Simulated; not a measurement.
# Pd4Sm4Sn4, r2SCAN: a self-consistent calculation at fixed positions

Program: an electronic-structure code (development build), plane waves with its own PAW datasets. The cell is a known structure type with other elements put in, then strained and with its atoms displaced. It was generated, and needn't be a real material.

## Input

Lengths are in Å, energies in eV and positions fractional. Keys for the starting density, mixing and convergence are left out.

```yaml
crystal:
  lattice:
    - [7.303638, 0.016737, 0.038533]
    - [0.010319, 4.665942, 0.039172]
    - [0.041031, 0.067657, 7.994717]
  atoms:
    - { symbol: Pd, position: [0.71005, 0.271541, 0.605961] }
    - { symbol: Pd, position: [0.810666, 0.751905, 0.078615] }
    - { symbol: Pd, position: [0.222001, 0.252616, 0.904789] }
    - { symbol: Pd, position: [0.28963, 0.784857, 0.429311] }
    - { symbol: Sm, position: [0.505823, 0.26344, 0.214607] }
    - { symbol: Sm, position: [0.970667, 0.770063, 0.729278] }
    - { symbol: Sm, position: [0.98623, 0.256831, 0.314493] }
    - { symbol: Sm, position: [0.524686, 0.770424, 0.820485] }
    - { symbol: Sn, position: [0.836097, 0.206025, 0.918372] }
    - { symbol: Sn, position: [0.686851, 0.754177, 0.426415] }
    - { symbol: Sn, position: [0.315794, 0.278623, 0.587452] }
    - { symbol: Sn, position: [0.191073, 0.744668, 0.100801] }
kpoints:
  mp_grid: { grid: [3, 4, 3], shift: [0.5, 0.0, 0.0] }
magnetization:
  spin_polarized: false
scf:
  occupations: { method: fermi_dirac }
  lower_state_search: standard
hamiltonian:
  pseudopotentials: { kind: paw }
  xc: r2scan
basis:
  ecutwfc: 500
```

## Result

- Free energy: -85120.0006 eV per cell, -7093.3334 eV per atom (its zero depends on the PAW datasets)
- Energy extrapolated to zero smearing: -85119.6560 eV per cell
- Valence electrons: 192
- k-points at the start of the run: 19
- Spin: not polarised

Electrons near each atom are the smooth valence density's integral over a sphere (radii in Å: Pd 1.40, Sm 1.40, Sn 1.40). The spheres may overlap, only waves up to 11 Å⁻¹ are summed, and the values aren't ionic charges.

| Atom | Electrons |
|---|---|
| Pd 1 | 17.44 |
| Pd 2 | 17.49 |
| Pd 3 | 17.36 |
| Pd 4 | 17.39 |
| Sm 5 | 13.68 |
| Sm 6 | 13.78 |
| Sm 7 | 13.68 |
| Sm 8 | 13.70 |
| Sn 9 | 12.61 |
| Sn 10 | 12.43 |
| Sn 11 | 12.42 |
| Sn 12 | 12.39 |

Long-wave Fourier components of the smooth valence density, as the integral over the cell of the density times exp(-iG·r), in electrons:

| h k l | d, Å | Re | Im |
|---|---|---|---|
| 0 0 1 | 7.994 | 1.19 | 4.38 |
| 1 0 0 | 7.303 | 1.89 | 4.68 |
| 1 0 1 | 5.420 | 11.7 | 1.35 |
| 1 0 -1 | 5.364 | 19.5 | 1.58 |
| 0 1 0 | 4.665 | 3.65 | 0.28 |
| 0 1 1 | 4.059 | 10.9 | 5.40 |
| 0 1 -1 | 4.000 | -5.82 | 1.79 |
| 0 0 2 | 3.997 | 9.02 | 5.63 |
| 1 1 0 | 3.939 | -1.02 | 2.10 |
| 1 -1 0 | 3.924 | 5.12 | -0.96 |
| 2 0 0 | 3.652 | -30.9 | 8.41 |
| 1 1 1 | 3.562 | -15.7 | 2.99 |
| 1 -1 -1 | 3.534 | 18.2 | -3.90 |
| 1 0 2 | 3.522 | 12.9 | -2.46 |

This state isn't known to be the ground state. Spin polarisation was switched off, and a magnetic state may lie much lower.
